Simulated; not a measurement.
# OBSF, r2SCAN: a self-consistent calculation at fixed positions

Program: an electronic-structure code (development build), plane waves with its own PAW datasets. The system is an isolated atom, molecule or cluster in a periodic box.

## Input

Lengths are in Å, energies in eV and positions fractional. Keys for the starting density, mixing and convergence are left out.

```yaml
crystal:
  lattice:
    - [10.505993, 0.0, 0.0]
    - [0.0, 11.035813, 0.0]
    - [0.0, 0.0, 9.77565]
  atoms:
    - { symbol: O, position: [0.383830535, 0.62915545, 0.413265903], spin: 0.25 }
    - { symbol: B, position: [0.442519211, 0.543227469, 0.483721867], spin: 0.25 }
    - { symbol: S, position: [0.521645193, 0.420110315, 0.586734097], spin: 0.25 }
    - { symbol: F, position: [0.616169465, 0.37084455, 0.464586747], spin: 0.25 }
kpoints:
  mp_grid: { grid: [1, 1, 1], shift: [0.0, 0.0, 0.0] }
magnetization:
  spin_polarized: true
scf:
  occupations: { method: fermi_dirac, width: 0.0882 }
hamiltonian:
  pseudopotentials: { kind: paw }
  xc: r2scan
basis:
  ecutwfc: 500
total_charge: 1
```

## Result

- Free energy: -2429.7704 eV per cell, -607.4426 eV per atom (its zero depends on the PAW datasets)
- Energy extrapolated to zero smearing: -2429.7702 eV per cell
- Valence electrons: 21
- k-points at the start of the run: 1
- Spin: collinear
- Total spin moment of the cell: about 1.0 μB

Electrons near each atom are the smooth valence density's integral over a sphere (radii in Å: O 0.95, B 1.15, S 1.32, F 0.96). The spheres may overlap, only waves up to 11 Å⁻¹ are summed, and the values aren't ionic charges. The spin moments are the program's own, from other spheres that don't overlap.

| Atom | Electrons | Spin moment, μB |
|---|---|---|
| O 1 | 5.57 | 0.27 |
| B 2 | 3.55 | -0.04 |
| S 3 | 5.51 | 0.19 |
| F 4 | 6.66 | 0.10 |

Long-wave Fourier components of the smooth valence density, as its integral over the cell times exp(-iG·r), in electrons:

| h k l | d, Å | Re | Im |
|---|---|---|---|
| 0 1 0 | 11.036 | -15.6 | -2.41 |
| 1 0 0 | 10.506 | -16.7 | 0.42 |
| 0 0 1 | 9.776 | -18.3 | -2.26 |
| 1 1 0 | 7.609 | 19.1 | 1.95 |
| 1 -1 0 | 7.609 | 6.01 | -2.39 |
| 0 1 1 | 7.318 | 15.9 | 3.64 |
| 0 1 -1 | 7.318 | 11.2 | 1.28 |
| 1 0 1 | 7.157 | 13.1 | 0.36 |
| 1 0 -1 | 7.157 | 15.9 | -1.95 |
| 1 1 1 | 6.005 | -17.6 | -4.09 |
| 1 1 -1 | 6.005 | -15.8 | 0.78 |
| 1 -1 1 | 6.005 | -2.10 | 4.08 |
| 1 -1 -1 | 6.005 | -8.02 | 1.05 |
| 0 2 0 | 5.518 | 3.41 | 3.43 |

This state isn't known to be the ground state.
